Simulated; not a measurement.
# Nb2S2CAu2Sn2Ti2, r2SCAN: a self-consistent calculation at fixed positions

Program: an electronic-structure code (development build), plane waves with its own PAW datasets. The cell is a stack of two films. It was generated, and needn't be a real material.

## Input

Lengths are in Å, energies in eV and positions fractional. Keys for the starting density, mixing and convergence are left out.

```yaml
crystal:
  lattice:
    - [4.010963, 0.015736, -0.020019]
    - [2.019106, 3.446259, -0.090378]
    - [-0.085627, -0.396932, 16.46721]
  atoms:
    - { symbol: Nb, position: [0.460925, 0.393951, 0.234349], spin: 1.0 }
    - { symbol: Nb, position: [0.815275, 0.734736, 0.14833], spin: -1.0 }
    - { symbol: S, position: [0.502979, 0.419776, 0.079868], spin: 0.0 }
    - { symbol: S, position: [0.843315, 0.726532, 0.321615], spin: 0.0 }
    - { symbol: C, position: [0.159709, 0.030696, 0.202551], spin: 0.0 }
    - { symbol: Au, position: [0.512309, 0.78758, 0.609824], spin: 0.0 }
    - { symbol: Au, position: [0.835709, 0.084794, 0.891217], spin: 0.0 }
    - { symbol: Sn, position: [0.131239, 0.504476, 0.543069], spin: 0.0 }
    - { symbol: Sn, position: [0.473943, 0.779834, 0.827964], spin: 0.0 }
    - { symbol: Ti, position: [0.813265, 0.120665, 0.452291], spin: 1.0 }
    - { symbol: Ti, position: [0.130823, 0.450837, 0.755917], spin: -1.0 }
kpoints:
  mp_grid: { grid: [5, 5, 2], shift: [0.5, 0.5, 0.0] }
magnetization:
  spin_polarized: true
scf:
  occupations: { method: gaussian, width: 0.0161 }
hamiltonian:
  pseudopotentials: { kind: paw }
  xc: r2scan
basis:
  ecutwfc: 500
```

## Result

- Free energy: -54601.6452 eV per cell, -4963.7859 eV per atom (its zero depends on the PAW datasets)
- Energy extrapolated to zero smearing: -54601.6449 eV per cell
- Valence electrons: 132
- k-points at the start of the run: 26
- Spin: collinear
- Total spin moment of the cell: about 1.1 μB

Electrons near each atom are the smooth valence density's integral over a sphere (radii in Å: Nb 1.40, S 1.32, C 1.06, Au 1.40, Sn 1.40, Ti 1.40). The spheres may overlap, only waves up to 11 Å⁻¹ are summed, and the values aren't ionic charges. The spin moments are the program's own, from other spheres that don't overlap.

| Atom | Electrons | Spin moment, μB |
|---|---|---|
| Nb 1 | 11.57 | 0.02 |
| Nb 2 | 11.51 | 0.01 |
| S 3 | 5.46 | 0.01 |
| S 4 | 5.39 | 0.00 |
| C 5 | 3.65 | 0.07 |
| Au 6 | 18.05 | -0.01 |
| Au 7 | 18.03 | -0.01 |
| Sn 8 | 12.73 | -0.03 |
| Sn 9 | 12.88 | -0.01 |
| Ti 10 | 10.66 | 0.71 |
| Ti 11 | 10.79 | 0.10 |

Long-wave Fourier components of the smooth valence density, as its integral over the cell times exp(-iG·r), in electrons:

| h k l | d, Å | Re | Im |
|---|---|---|---|
| 0 0 1 | 16.453 | -4.91 | 13.1 |
| 0 0 2 | 8.226 | -9.57 | -4.99 |
| 0 0 3 | 5.484 | -37.3 | 23.2 |
| 0 0 4 | 4.113 | -14.4 | -7.29 |
| 1 1 0 | 3.475 | -0.21 | 7.73 |
| 1 0 0 | 3.453 | -5.00 | 11.1 |
| 0 1 0 | 3.435 | -2.36 | 11.5 |
| 1 1 -1 | 3.423 | -4.25 | 7.27 |
| 0 1 -1 | 3.395 | 15.5 | -9.17 |
| 1 0 1 | 3.389 | 7.51 | 6.16 |
| 1 1 1 | 3.378 | 25.0 | -2.13 |
| 1 0 -1 | 3.369 | -6.99 | 10.7 |
| 0 1 1 | 3.331 | -0.47 | -0.04 |
| 0 0 5 | 3.291 | 5.60 | -4.83 |

This state isn't known to be the ground state.
